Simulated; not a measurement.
# K4Zr2, a composed functional: a self-consistent calculation at fixed positions

Program: an electronic-structure code (development build), plane waves with its own PAW datasets. The cell is a known structure type with other elements put in, at an estimated volume, with no exact symmetry. It was generated, and needn't be a real material.

## Input

Lengths are in Å, energies in eV and positions fractional. Keys for the starting density, mixing and convergence are left out.

```yaml
crystal:
  lattice:
    - [3.33816579, 5.79654571, -0.07355068]
    - [3.35818518, -5.80811509, 0.11203078]
    - [-0.04057849, 0.11310324, -7.00937584]
  atoms:
    - { symbol: K, position: [0.646933, 0.345749, 0.761225] }
    - { symbol: K, position: [0.347662, 0.662428, 0.249404] }
    - { symbol: Zr, position: [0.355843, 0.693413, 0.76238] }
    - { symbol: Zr, position: [0.672118, 0.3558, 0.243102] }
    - { symbol: K, position: [0.002633, 0.002074, 0.982257] }
    - { symbol: K, position: [0.989263, 0.017672, 0.489121] }
kpoints:
  mp_grid: { grid: [3, 3, 3], shift: [0.5, 0.0, 0.0] }
magnetization:
  spin_polarized: false
scf:
  occupations: { method: gaussian, width: 0.0201 }
  lower_state_search: "off"
hamiltonian:
  pseudopotentials: { kind: paw }
  xc: { exchange: { b88: 0.66, pbe: 0.34 }, correlation: lda }
basis:
  ecutwfc: 420
```

## Result

- Free energy: -14713.1125 eV per cell, -2452.1854 eV per atom (its zero depends on the PAW datasets)
- Energy extrapolated to zero smearing: -14713.1123 eV per cell
- Valence electrons: 60
- k-points at the start of the run: 14
- Spin: not polarised

Electrons near each atom are the smooth valence density's integral over a sphere (radii in Å: K 1.40, Zr 1.40). The spheres may overlap, only waves up to 11 Å⁻¹ are summed, and the values aren't ionic charges.

| Atom | Electrons |
|---|---|
| K 1 | 7.88 |
| K 2 | 7.88 |
| Zr 3 | 9.82 |
| Zr 4 | 9.82 |
| K 5 | 7.85 |
| K 6 | 7.84 |

Long-wave Fourier components of the smooth valence density, as its integral over the cell times exp(-iG·r), in electrons:

| h k l | d, Å | Re | Im |
|---|---|---|---|
| 0 0 1 | 7.006 | 1.82 | 0.29 |
| 0 1 0 | 5.807 | -2.74 | 0.77 |
| 1 -1 0 | 5.800 | 0.35 | 0.45 |
| 1 0 0 | 5.791 | -4.58 | 1.17 |
| 1 -1 1 | 4.540 | -2.97 | -1.54 |
| 0 1 -1 | 4.529 | 2.68 | -1.66 |
| 1 0 1 | 4.477 | 2.40 | -1.49 |
| 1 0 -1 | 4.450 | -4.13 | 0.70 |
| 0 1 1 | 4.415 | -3.98 | 2.83 |
| 1 -1 -1 | 4.399 | 1.70 | -1.22 |
| 0 0 2 | 3.503 | -13.4 | 3.21 |
| 1 -2 0 | 3.353 | 34.2 | 5.23 |
| 1 1 0 | 3.348 | 34.7 | -3.65 |
| 2 -1 0 | 3.344 | 34.4 | 1.59 |

This state isn't known to be the ground state.
